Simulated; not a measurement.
# S2N2Ti2, PBE +U: a self-consistent calculation at fixed positions

Program: an electronic-structure code (development build), plane waves with its own PAW datasets. The cell is a known structure type with other elements put in, then strained and with its atoms displaced. It was generated, and needn't be a real material.

## Input

Lengths are in Å, energies in eV and positions fractional. Keys for the starting density, mixing and convergence are left out.

```yaml
crystal:
  lattice:
    - [3.75778, 0.004634, -0.01371]
    - [0.003835, 3.114438, 0.003197]
    - [-0.027174, 0.007657, 7.42923]
  atoms:
    - { symbol: S, position: [0.002775, 0.012524, 0.33395] }
    - { symbol: S, position: [0.506613, 0.506186, 0.674452] }
    - { symbol: "N", position: [0.004267, 0.990614, 0.941383] }
    - { symbol: "N", position: [0.493432, 0.535994, 0.06706] }
    - { symbol: Ti, position: [0.012094, 0.476153, 0.097955] }
    - { symbol: Ti, position: [0.503268, 0.025308, 0.88156] }
kpoints:
  mp_grid: { grid: [5, 6, 3], shift: [0.0, 0.5, 0.0] }
magnetization:
  spin_polarized: true
scf:
  occupations: { method: fermi_dirac }
hamiltonian:
  pseudopotentials: { kind: paw }
  xc: pbe
  hubbard:
    projectors: all-electron-ortho-atomic
    sites:
      - { species: Ti, l: d, u_eff: 4.53 }
      - { species: "N", l: p, u_eff: 0.0 }
    v: [{ species: [Ti, "N"], l: [d, p], v: 0.95, r_cut: 2.202 }]
basis:
  ecutwfc: 420
```

## Result

- Free energy: -7567.9930 eV per cell, -1261.3322 eV per atom (its zero depends on the PAW datasets)
- Energy extrapolated to zero smearing: -7567.9192 eV per cell
- Valence electrons: 46
- k-points at the start of the run: 45
- Spin: collinear, with every site's spin moment under 0.01 μB

Electrons near each atom are the smooth valence density's integral over a sphere (radii in Å: S 1.32, N 1.02, Ti 1.40). The spheres may overlap, only waves up to 11 Å⁻¹ are summed, and the values aren't ionic charges.

| Atom | Electrons |
|---|---|
| S 1 | 5.21 |
| S 2 | 5.46 |
| N 3 | 5.16 |
| N 4 | 5.06 |
| Ti 5 | 12.30 |
| Ti 6 | 12.11 |

Long-wave Fourier components of the smooth valence density, as its integral over the cell times exp(-iG·r), in electrons:

| h k l | d, Å | Re | Im |
|---|---|---|---|
| 0 0 1 | 7.429 | 20.4 | 1.00 |
| 1 0 0 | 3.758 | -0.05 | -0.66 |
| 0 0 2 | 3.715 | 5.20 | 0.31 |
| 1 0 -1 | 3.363 | 1.23 | 11.7 |
| 1 0 1 | 3.343 | -0.07 | -12.9 |
| 0 1 0 | 3.114 | 0.07 | -1.43 |
| 0 1 1 | 2.874 | -0.39 | 6.11 |
| 0 1 -1 | 2.870 | -0.64 | -7.65 |
| 1 0 -2 | 2.651 | 2.68 | 4.56 |
| 1 0 2 | 2.632 | 1.57 | -5.26 |
| 0 0 3 | 2.476 | 0.20 | -1.56 |
| 1 1 0 | 2.401 | -2.98 | -0.08 |
| 1 -1 0 | 2.395 | -2.95 | 1.11 |
| 0 1 2 | 2.389 | -0.40 | 17.9 |

This state isn't known to be the ground state.
